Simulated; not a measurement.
# Cl6Br2SbI2, PBE: a self-consistent calculation at fixed positions

Program: an electronic-structure code (development build), plane waves with its own PAW datasets. The cell is a crystal's, with a point defect. It was generated, and needn't be a real material.

## Input

Lengths are in Å, energies in eV and positions fractional. Keys for the starting density, mixing and convergence are left out.

```yaml
crystal:
  lattice:
    - [7.150335, -0.007706, -0.022919]
    - [1.108425, 7.170203, 0.064213]
    - [0.923641, 0.201676, 7.597464]
  atoms:
    - { symbol: Cl, position: [0.718265, 0.693374, 0.440909] }
    - { symbol: Cl, position: [0.284914, 0.295737, 0.556135] }
    - { symbol: Cl, position: [0.848417, 0.236971, 0.501033] }
    - { symbol: Cl, position: [0.154676, 0.775765, 0.498411] }
    - { symbol: Br, position: [0.489966, 0.252106, 0.908971] }
    - { symbol: Br, position: [0.502098, 0.752524, 0.086181] }
    - { symbol: Sb, position: [0.988405, 0.504858, 0.49642] }
    - { symbol: I, position: [0.655355, 0.231494, 0.167783] }
    - { symbol: I, position: [0.003789, 0.994718, 0.993904] }
    - { symbol: Cl, position: [0.100141, 0.47753, 0.195756] }
    - { symbol: Cl, position: [0.901943, 0.517968, 0.793598] }
kpoints:
  mp_grid: { grid: [3, 3, 3], shift: [0.5, 0.5, 0.5] }
magnetization:
  spin_polarized: false
scf:
  occupations: { method: methfessel_paxton, width: 0.0127 }
  lower_state_search: "off"
hamiltonian:
  pseudopotentials: { kind: paw }
  xc: pbe
basis:
  ecutwfc: 420
```

## Result

- Free energy: -33555.7050 eV per cell, -3050.5186 eV per atom (its zero depends on the PAW datasets)
- Energy extrapolated to zero smearing: -33555.7050 eV per cell
- Valence electrons: 105
- k-points at the start of the run: 14
- Spin: not polarised

Electrons near each atom are the smooth valence density's integral over a sphere (radii in Å: Cl 1.28, Br 1.40, Sb 1.40, I 1.40). The spheres may overlap, only waves up to 11 Å⁻¹ are summed, and the values aren't ionic charges.

| Atom | Electrons |
|---|---|
| Cl 1 | 6.25 |
| Cl 2 | 6.16 |
| Cl 3 | 6.24 |
| Cl 4 | 6.16 |
| Br 5 | 6.00 |
| Br 6 | 5.80 |
| Sb 7 | 13.37 |
| I 8 | 14.89 |
| I 9 | 14.86 |
| Cl 10 | 6.21 |
| Cl 11 | 6.25 |

Long-wave Fourier components of the smooth valence density, as its integral over the cell times exp(-iG·r), in electrons:

| h k l | d, Å | Re | Im |
|---|---|---|---|
| 0 0 1 | 7.598 | -0.70 | -12.9 |
| 0 1 0 | 7.167 | -11.0 | -14.2 |
| 1 0 0 | 7.024 | 22.5 | 12.5 |
| 1 0 1 | 5.469 | -4.67 | 11.3 |
| 1 1 0 | 5.430 | 2.37 | 7.76 |
| 0 1 1 | 5.310 | 21.5 | -7.18 |
| 0 1 -1 | 5.122 | 28.9 | -5.70 |
| 1 0 -1 | 4.895 | -19.1 | -2.66 |
| 1 -1 0 | 4.685 | -14.3 | -8.38 |
| 1 1 1 | 4.675 | 30.9 | -2.49 |
| 1 1 -1 | 4.199 | 19.1 | 12.7 |
| 1 -1 1 | 4.080 | 19.1 | 8.85 |
| 1 -1 -1 | 3.901 | 8.65 | -11.2 |
| 0 0 2 | 3.799 | 27.9 | -9.20 |

This state isn't known to be the ground state.
